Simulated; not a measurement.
# SO2CH2, r2SCAN: a self-consistent calculation at fixed positions

Program: an electronic-structure code (development build), plane waves with its own PAW datasets. The system is an isolated atom, molecule or cluster in a periodic box.

## Input

Lengths are in Å, energies in eV and positions fractional. Keys for the starting density, mixing and convergence are left out.

```yaml
crystal:
  lattice:
    - [9.64755, 0.0, 0.0]
    - [0.0, 11.168782, 0.0]
    - [0.0, 0.0, 10.151046]
  atoms:
    - { symbol: S, position: [0.509006631, 0.590145835, 0.391217446] }
    - { symbol: O, position: [0.588365323, 0.457149221, 0.456414015] }
    - { symbol: C, position: [0.477948188, 0.400407109, 0.490096681] }
    - { symbol: O, position: [0.433802271, 0.386986538, 0.608782554] }
    - { symbol: H, position: [0.487547682, 0.644431569, 0.514405239] }
    - { symbol: H, position: [0.411634677, 0.355568431, 0.423580131] }
kpoints:
  mp_grid: { grid: [1, 1, 1], shift: [0.0, 0.0, 0.0] }
magnetization:
  spin_polarized: false
scf:
  occupations: { method: fermi_dirac, width: 0.0154 }
  lower_state_search: "off"
hamiltonian:
  pseudopotentials: { kind: paw }
  xc: r2scan
basis:
  ecutwfc: 500
```

## Result

- Free energy: -2322.6862 eV per cell, -387.1144 eV per atom (its zero depends on the PAW datasets)
- Energy extrapolated to zero smearing: -2322.6862 eV per cell
- Valence electrons: 24
- k-points at the start of the run: 1
- Spin: not polarised

Electrons near each atom are the smooth valence density's integral over a sphere (radii in Å: S 1.32, O 0.95, C 1.06, H 0.66). The spheres may overlap, only waves up to 11 Å⁻¹ are summed, and the values aren't ionic charges.

| Atom | Electrons |
|---|---|
| S 1 | 5.48 |
| O 2 | 5.95 |
| C 3 | 5.41 |
| O 4 | 5.83 |
| H 5 | 0.70 |
| H 6 | 0.92 |

Long-wave Fourier components of the smooth valence density, as its integral over the cell times exp(-iG·r), in electrons:

| h k l | d, Å | Re | Im |
|---|---|---|---|
| 0 1 0 | 11.169 | -19.2 | -4.77 |
| 0 0 1 | 10.151 | -19.9 | -1.75 |
| 1 0 0 | 9.648 | -21.1 | -0.06 |
| 0 1 1 | 7.512 | 19.4 | 6.07 |
| 0 1 -1 | 7.512 | 12.7 | 2.51 |
| 1 1 0 | 7.301 | 15.3 | 3.40 |
| 1 -1 0 | 7.301 | 18.4 | -4.65 |
| 1 0 1 | 6.993 | 19.8 | 1.19 |
| 1 0 -1 | 6.993 | 15.2 | -1.89 |
| 1 1 1 | 5.927 | -17.8 | -5.21 |
| 1 1 -1 | 5.927 | -8.05 | -0.31 |
| 1 -1 1 | 5.927 | -14.0 | 3.88 |
| 1 -1 -1 | 5.927 | -16.3 | 5.19 |
| 0 2 0 | 5.584 | 8.23 | 7.29 |

This state isn't known to be the ground state.
